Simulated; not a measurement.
# OsRhLuSi2, RPBE: a self-consistent calculation at fixed positions

Program: an electronic-structure code (development build), plane waves with its own PAW datasets. The cell is a crystal's, with a point defect. It was generated, and needn't be a real material.

## Input

Lengths are in Å, energies in eV and positions fractional. Keys for the starting density, mixing and convergence are left out.

```yaml
crystal:
  lattice:
    - [0.017736, 4.09359, 0.049789]
    - [4.152359, 0.017736, 0.029012]
    - [2.051338, 1.997813, -4.70619]
  atoms:
    - { symbol: Os, position: [0.722296, 0.246004, 0.504302] }
    - { symbol: Rh, position: [0.244597, 0.710021, 0.532171] }
    - { symbol: Lu, position: [0.009384, 0.967618, 0.006296] }
    - { symbol: Si, position: [0.333624, 0.349933, 0.247153] }
    - { symbol: Si, position: [0.618897, 0.624195, 0.752618] }
kpoints:
  mp_grid: { grid: [5, 5, 4], shift: [0.5, 0.0, 0.0] }
magnetization:
  spin_polarized: false
scf:
  occupations: { method: fermi_dirac }
  lower_state_search: "off"
hamiltonian:
  pseudopotentials: { kind: paw }
  xc: rpbe
basis:
  ecutwfc: 420
```

## Result

- Free energy: -33834.5448 eV per cell, -6766.9090 eV per atom (its zero depends on the PAW datasets)
- Energy extrapolated to zero smearing: -33834.5195 eV per cell
- Valence electrons: 66
- k-points at the start of the run: 51
- Spin: not polarised

Electrons near each atom are the smooth valence density's integral over a sphere (radii in Å: Os 1.40, Rh 1.40, Lu 1.40, Si 1.40). The spheres may overlap, only waves up to 11 Å⁻¹ are summed, and the values aren't ionic charges.

| Atom | Electrons |
|---|---|
| Os 1 | 15.18 |
| Rh 2 | 16.67 |
| Lu 3 | 22.84 |
| Si 4 | 3.98 |
| Si 5 | 4.26 |

Long-wave Fourier components of the smooth valence density, as its integral over the cell times exp(-iG·r), in electrons:

| h k l | d, Å | Re | Im |
|---|---|---|---|
| 0 0 1 | 4.744 | -5.31 | 2.34 |
| 0 1 0 | 3.823 | 13.7 | 4.79 |
| 1 0 0 | 3.792 | 15.5 | -3.11 |
| 0 1 1 | 3.784 | 16.9 | 1.48 |
| 1 0 1 | 3.725 | 20.0 | -0.92 |
| 1 1 1 | 2.927 | -0.50 | -0.14 |
| 1 -1 0 | 2.903 | -0.70 | -3.27 |
| 0 1 -1 | 2.533 | 19.4 | 2.99 |
| 1 0 -1 | 2.533 | 15.6 | 1.42 |
| 1 1 0 | 2.522 | 30.9 | 6.14 |
| 0 1 2 | 2.499 | 16.9 | 3.53 |
| 1 -1 -1 | 2.484 | 30.7 | -2.23 |
| 1 0 2 | 2.474 | 11.5 | -3.12 |
| 1 -1 1 | 2.468 | 29.6 | -7.20 |

This state isn't known to be the ground state.
